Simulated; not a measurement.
# Sc2Si4Lu2Ge2Te2, a composed functional: a self-consistent calculation at fixed positions

Program: an electronic-structure code (development build), plane waves with its own PAW datasets. The cell is a stack of two films. It was generated, and needn't be a real material.

## Input

Lengths are in Å, energies in eV and positions fractional. Keys for the starting density, mixing and convergence are left out.

```yaml
crystal:
  lattice:
    - [4.199044, -0.072352, -0.033039]
    - [-0.070388, 3.845206, -0.041253]
    - [-0.133411, -0.171225, 16.583246]
  atoms:
    - { symbol: Sc, position: [0.663224, 0.512964, 0.143487] }
    - { symbol: Sc, position: [0.664163, 0.979455, 0.329407] }
    - { symbol: Si, position: [0.191452, 0.969102, 0.087114] }
    - { symbol: Si, position: [0.156279, 0.50196, 0.261767] }
    - { symbol: Si, position: [0.137606, 0.520306, 0.02292] }
    - { symbol: Si, position: [0.174299, 0.00196, 0.209223] }
    - { symbol: Lu, position: [0.553477, 0.332306, 0.540243] }
    - { symbol: Lu, position: [0.57701, 0.340443, 0.835742] }
    - { symbol: Ge, position: [0.012656, 0.312299, 0.677005] }
    - { symbol: Ge, position: [0.568448, 0.806689, 0.684465] }
    - { symbol: Te, position: [0.057789, 0.768912, 0.907998] }
    - { symbol: Te, position: [0.137899, 0.824541, 0.455734] }
kpoints:
  mp_grid: { grid: [4, 5, 1], shift: [0.0, 0.0, 0.0] }
magnetization:
  spin_polarized: false
scf:
  occupations: { method: methfessel_paxton, width: 0.0191 }
  lower_state_search: "off"
hamiltonian:
  pseudopotentials: { kind: paw }
  xc: { exchange: r2scan, correlation: pbe }
basis:
  ecutwfc: 500
```

## Result

- Free energy: -58916.2107 eV per cell, -4909.6842 eV per atom (its zero depends on the PAW datasets)
- Energy extrapolated to zero smearing: -58916.2108 eV per cell
- Valence electrons: 148
- k-points at the start of the run: 11
- Spin: not polarised

Electrons near each atom are the smooth valence density's integral over a sphere (radii in Å: Sc 1.40, Si 1.40, Lu 1.40, Ge 1.40, Te 1.40). The spheres may overlap, only waves up to 11 Å⁻¹ are summed, and the values aren't ionic charges.

| Atom | Electrons |
|---|---|
| Sc 1 | 9.48 |
| Sc 2 | 9.39 |
| Si 3 | 4.12 |
| Si 4 | 3.85 |
| Si 5 | 4.13 |
| Si 6 | 4.27 |
| Lu 7 | 22.78 |
| Lu 8 | 22.77 |
| Ge 9 | 12.83 |
| Ge 10 | 12.88 |
| Te 11 | 14.52 |
| Te 12 | 14.26 |

Long-wave Fourier components of the smooth valence density, as its integral over the cell times exp(-iG·r), in electrons:

| h k l | d, Å | Re | Im |
|---|---|---|---|
| 0 0 1 | 16.579 | -15.5 | 28.6 |
| 0 0 2 | 8.289 | 1.51 | 3.75 |
| 0 0 3 | 5.526 | -23.2 | 10.4 |
| 1 0 0 | 4.197 | -20.7 | 12.7 |
| 0 0 4 | 4.145 | -13.5 | 2.35 |
| 1 0 -1 | 4.084 | 18.4 | 10.7 |
| 1 0 1 | 4.052 | 4.72 | -11.4 |
| 0 1 0 | 3.843 | -14.0 | -9.28 |
| 1 0 -2 | 3.769 | 0.94 | -19.5 |
| 0 1 -1 | 3.761 | -23.2 | 21.9 |
| 0 1 1 | 3.726 | 8.61 | -4.96 |
| 1 0 2 | 3.720 | 9.65 | -8.97 |
| 0 1 -2 | 3.515 | 7.64 | -6.02 |
| 0 1 2 | 3.458 | -10.5 | 14.9 |

This state isn't known to be the ground state.
